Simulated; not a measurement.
# Pd, PBE: a self-consistent calculation at fixed positions

Program: an electronic-structure code (development build), plane waves with its own PAW datasets. The system is an isolated atom, molecule or cluster in a periodic box.

## Input

Lengths are in Å, energies in eV and positions fractional. Keys for the starting density, mixing and convergence are left out.

```yaml
crystal:
  lattice:
    - [9.686916, 0.0, 0.0]
    - [0.0, 5.776614, 0.0]
    - [0.0, 0.0, 9.341734]
  atoms:
    - { symbol: Pd, position: [0.516354, 0.360114, 0.435968] }
kpoints:
  mp_grid: { grid: [1, 1, 1], shift: [0.0, 0.0, 0.0] }
magnetization:
  spin_polarized: false
scf:
  occupations: { method: fermi_dirac }
  lower_state_search: "off"
hamiltonian:
  pseudopotentials: { kind: paw }
  xc: pbe
basis:
  ecutwfc: 420
```

## Result

- Free energy: -6969.1941 eV per cell, -6969.1941 eV per atom (its zero depends on the PAW datasets)
- Energy extrapolated to zero smearing: -6969.1410 eV per cell
- Valence electrons: 18
- k-points at the start of the run: 1
- Spin: not polarised

Electrons near each atom are the smooth valence density's integral over a sphere (radii in Å: Pd 1.40). The spheres may overlap, only waves up to 11 Å⁻¹ are summed, and the values aren't ionic charges.

| Atom | Electrons |
|---|---|
| Pd 1 | 16.96 |

Long-wave Fourier components of the smooth valence density, as its integral over the cell times exp(-iG·r), in electrons:

| h k l | d, Å | Re | Im |
|---|---|---|---|
| 1 0 0 | 9.687 | -17.1 | 1.77 |
| 0 0 1 | 9.342 | -15.8 | -6.71 |
| 1 0 1 | 6.724 | 15.7 | 4.84 |
| 1 0 -1 | 6.724 | 14.4 | -7.94 |
| 0 1 0 | 5.777 | -10.1 | -12.2 |
| 1 1 0 | 4.961 | 10.9 | 10.7 |
| 1 -1 0 | 4.961 | 8.45 | -12.6 |
| 0 1 1 | 4.913 | 4.33 | 14.5 |
| 0 1 -1 | 4.913 | 13.5 | 6.96 |
| 2 0 0 | 4.843 | 14.8 | -3.09 |
| 0 0 2 | 4.671 | 10.4 | 10.8 |
| 1 1 1 | 4.382 | -5.57 | -13.5 |
| 1 1 -1 | 4.382 | -13.6 | -5.32 |
| 1 -1 1 | 4.382 | -12.2 | 7.97 |

This state isn't known to be the ground state.
